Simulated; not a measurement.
# Cu2Ga4, r2SCAN: a self-consistent calculation at fixed positions

Program: an electronic-structure code (development build), plane waves with its own PAW datasets. The cell is disordered. It was generated, and needn't be a real material.

## Input

Lengths are in Å, energies in eV and positions fractional. Keys for the starting density, mixing and convergence are left out.

```yaml
crystal:
  lattice:
    - [4.316405, 0.056885, 1.061379]
    - [1.005508, 4.734977, -0.4771]
    - [0.583786, 0.424049, 4.845858]
  atoms:
    - { symbol: Cu, position: [0.507753, 0.53678, 0.949873] }
    - { symbol: Cu, position: [0.737824, 0.064627, 0.618291] }
    - { symbol: Ga, position: [0.929592, 0.799976, 0.015222] }
    - { symbol: Ga, position: [0.369398, 0.0979, 0.231339] }
    - { symbol: Ga, position: [0.970822, 0.542594, 0.453945] }
    - { symbol: Ga, position: [0.111714, 0.252904, 0.851518] }
kpoints:
  mp_grid: { grid: [5, 4, 4], shift: [0.5, 0.0, 0.0] }
magnetization:
  spin_polarized: false
scf:
  occupations: { method: fermi_dirac }
  lower_state_search: "off"
hamiltonian:
  pseudopotentials: { kind: paw }
  xc: r2scan
basis:
  ecutwfc: 500
```

## Result

- Free energy: -28422.3803 eV per cell, -4737.0634 eV per atom (its zero depends on the PAW datasets)
- Energy extrapolated to zero smearing: -28422.3434 eV per cell
- Valence electrons: 90
- k-points at the start of the run: 42
- Spin: not polarised

Electrons near each atom are the smooth valence density's integral over a sphere (radii in Å: Cu 1.40, Ga 1.40). The spheres may overlap, only waves up to 11 Å⁻¹ are summed, and the values aren't ionic charges.

| Atom | Electrons |
|---|---|
| Cu 1 | 18.63 |
| Cu 2 | 18.55 |
| Ga 3 | 12.29 |
| Ga 4 | 12.11 |
| Ga 5 | 12.16 |
| Ga 6 | 12.30 |

Long-wave Fourier components of the smooth valence density, as its integral over the cell times exp(-iG·r), in electrons:

| h k l | d, Å | Re | Im |
|---|---|---|---|
| 0 1 0 | 4.767 | 0.66 | -6.77 |
| 0 0 1 | 4.576 | 11.7 | 10.3 |
| 1 0 0 | 4.077 | 3.01 | 9.03 |
| 1 0 1 | 3.790 | -23.0 | -9.55 |
| 1 1 0 | 3.455 | -7.10 | 11.5 |
| 0 1 -1 | 3.405 | -18.7 | 8.79 |
| 0 1 1 | 3.206 | -4.95 | 7.26 |
| 1 1 1 | 3.183 | 9.69 | 4.45 |
| 1 -1 0 | 2.833 | 9.92 | 3.03 |
| 1 -1 1 | 2.789 | 9.67 | 0.66 |
| 1 0 -1 | 2.615 | 1.02 | -14.0 |
| 1 1 -1 | 2.467 | 14.5 | -21.9 |
| 1 0 2 | 2.393 | 22.3 | 16.5 |
| 0 2 0 | 2.384 | 15.5 | -21.6 |

This state isn't known to be the ground state.
